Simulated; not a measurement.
# Cu2CaS2, B3LYP: a self-consistent calculation at fixed positions

Program: an electronic-structure code (development build), plane waves with its own PAW datasets. The cell is strained, with displaced atoms. It was generated, and needn't be a real material.

## Input

Lengths are in Å, energies in eV and positions fractional. Keys for the starting density, mixing and convergence are left out.

```yaml
crystal:
  lattice:
    - [1.94798, 3.373517, 0.000363]
    - [-1.948093, 3.373582, 0.000237]
    - [0.000208, 0.000573, 6.448938]
  atoms:
    - { symbol: Cu, position: [0.32196, 0.323105, 0.376719] }
    - { symbol: Cu, position: [0.661857, 0.679748, 0.620526] }
    - { symbol: Ca, position: [0.998481, 0.996737, 0.001497] }
    - { symbol: S, position: [0.334517, 0.325661, 0.748979] }
    - { symbol: S, position: [0.674388, 0.653012, 0.256502] }
kpoints:
  mp_grid: { grid: [3, 3, 2], shift: [0, 0, 0] }
magnetization:
  spin_polarized: false
scf:
  occupations: { method: gaussian, width: 0.0703 }
hamiltonian:
  pseudopotentials: { kind: paw }
  xc: b3lyp
basis:
  ecutwfc: 420
```

## Result

The hybrid ran on the mesh above. Its free energy and density were then corrected to a 5×5×3 mesh, by adding the change that a BLYP run showed between the two meshes.

- Free energy: -16906.3857 eV per cell, -3381.2771 eV per atom (its zero depends on the PAW datasets)
- Valence electrons: 60
- k-points at the start of the run: 10
- Spin: not polarised

Electrons near each atom are the smooth valence density's integral over a sphere (radii in Å: Cu 1.40, Ca 1.40, S 1.32). The spheres may overlap, only waves up to 11 Å⁻¹ are summed, and the values aren't ionic charges.

| Atom | Electrons |
|---|---|
| Cu 1 | 18.74 |
| Cu 2 | 18.73 |
| Ca 3 | 8.48 |
| S 4 | 5.58 |
| S 5 | 5.59 |

Long-wave Fourier components of the smooth valence density, as its integral over the cell times exp(-iG·r), in electrons:

| h k l | d, Å | Re | Im |
|---|---|---|---|
| 0 0 1 | 6.449 | -17.4 | -0.29 |
| 0 1 0 | 3.374 | -10.5 | 0.02 |
| 1 0 0 | 3.374 | -11.7 | -0.61 |
| 1 1 0 | 3.373 | -14.8 | -0.68 |
| 0 0 2 | 3.224 | 1.08 | 0.12 |
| 1 0 1 | 2.990 | 2.70 | -0.67 |
| 0 1 1 | 2.990 | 1.10 | 0.29 |
| 0 1 -1 | 2.990 | 28.4 | -0.71 |
| 1 1 1 | 2.990 | 29.7 | 1.47 |
| 1 0 -1 | 2.989 | 28.8 | 1.34 |
| 1 1 -1 | 2.989 | 5.91 | 0.34 |
| 1 0 2 | 2.331 | 27.7 | 1.37 |
| 1 1 2 | 2.331 | -15.4 | -1.22 |
| 0 1 2 | 2.331 | 28.5 | 0.25 |

This state isn't known to be the ground state.
